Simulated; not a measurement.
# K2F6RhNa, r2SCAN: a self-consistent calculation at fixed positions

Program: an electronic-structure code (development build), plane waves with its own PAW datasets. The cell is a slab in vacuum. It was generated, and needn't be a real material.

## Input

Lengths are in Å, energies in eV and positions fractional. Keys for the starting density, mixing and convergence are left out.

```yaml
crystal:
  lattice:
    - [6.005716, 0.0, 0.0]
    - [-3.164995, 5.047468, 0.0]
    - [0.0, 0.0, 13.345072]
  atoms:
    - { symbol: K, position: [0.703344, 0.304126, 0.045308], spin: 0.0 }
    - { symbol: K, position: [0.048811, 0.958713, 0.216782], spin: 0.0 }
    - { symbol: F, position: [0.240792, 0.831685, 0.044317], spin: 0.0 }
    - { symbol: F, position: [0.025965, 0.467409, 0.227317], spin: 0.0 }
    - { symbol: F, position: [0.555865, 0.459029, 0.218596], spin: 0.0 }
    - { symbol: F, position: [0.715679, 0.782543, 0.042409], spin: 0.0 }
    - { symbol: F, position: [0.179442, 0.275636, 0.040312], spin: 0.0 }
    - { symbol: F, position: [0.581972, 0.994466, 0.234405], spin: 0.0 }
    - { symbol: Rh, position: [0.738993, 0.330604, 0.309794], spin: 1.0 }
    - { symbol: Na, position: [0.384481, 0.628295, 0.134345], spin: 0.0 }
kpoints:
  mp_grid: { grid: [4, 4, 1], shift: [0.0, 0.0, 0.0] }
magnetization:
  spin_polarized: true
scf:
  occupations: { method: fermi_dirac }
hamiltonian:
  pseudopotentials: { kind: paw }
  xc: r2scan
basis:
  ecutwfc: 500
```

## Result

- Free energy: -15847.4258 eV per cell, -1584.7426 eV per atom (its zero depends on the PAW datasets)
- Energy extrapolated to zero smearing: -15847.3749 eV per cell
- Valence electrons: 86
- k-points at the start of the run: 10
- Spin: collinear
- Total spin moment of the cell: about 0.0 μB

Electrons near each atom are the smooth valence density's integral over a sphere (radii in Å: K 1.40, F 0.96, Rh 1.40, Na 1.40). The spheres may overlap, only waves up to 11 Å⁻¹ are summed, and the values aren't ionic charges. The spin moments are the program's own, from other spheres that don't overlap.

| Atom | Electrons | Spin moment, μB |
|---|---|---|
| K 1 | 7.80 | 0.00 |
| K 2 | 7.80 | 0.00 |
| F 3 | 6.59 | -0.30 |
| F 4 | 6.76 | 0.00 |
| F 5 | 6.72 | 0.08 |
| F 6 | 6.57 | -0.35 |
| F 7 | 6.55 | -0.37 |
| F 8 | 6.71 | 0.05 |
| Rh 9 | 16.30 | 0.55 |
| Na 10 | 8.69 | 0.00 |

Long-wave Fourier components of the smooth valence density, as its integral over the cell times exp(-iG·r), in electrons:

| h k l | d, Å | Re | Im |
|---|---|---|---|
| 0 0 1 | 13.345 | 33.4 | -58.7 |
| 0 0 2 | 6.673 | -14.3 | -21.4 |
| 1 -1 0 | 5.234 | -11.7 | -2.81 |
| 1 0 0 | 5.088 | -5.86 | 11.7 |
| 0 1 0 | 5.048 | -10.4 | -8.34 |
| 1 -1 1 | 4.872 | 2.50 | 17.2 |
| 1 -1 -1 | 4.872 | 8.95 | -5.48 |
| 1 0 1 | 4.754 | 8.42 | -3.53 |
| 1 0 -1 | 4.754 | -14.6 | -12.2 |
| 0 1 1 | 4.721 | -8.10 | 16.6 |
| 0 1 -1 | 4.721 | 8.14 | -2.18 |
| 0 0 3 | 4.448 | 11.7 | 5.33 |
| 1 -1 2 | 4.118 | 19.4 | -4.41 |
| 1 -1 -2 | 4.118 | -0.07 | 13.6 |

This state isn't known to be the ground state.
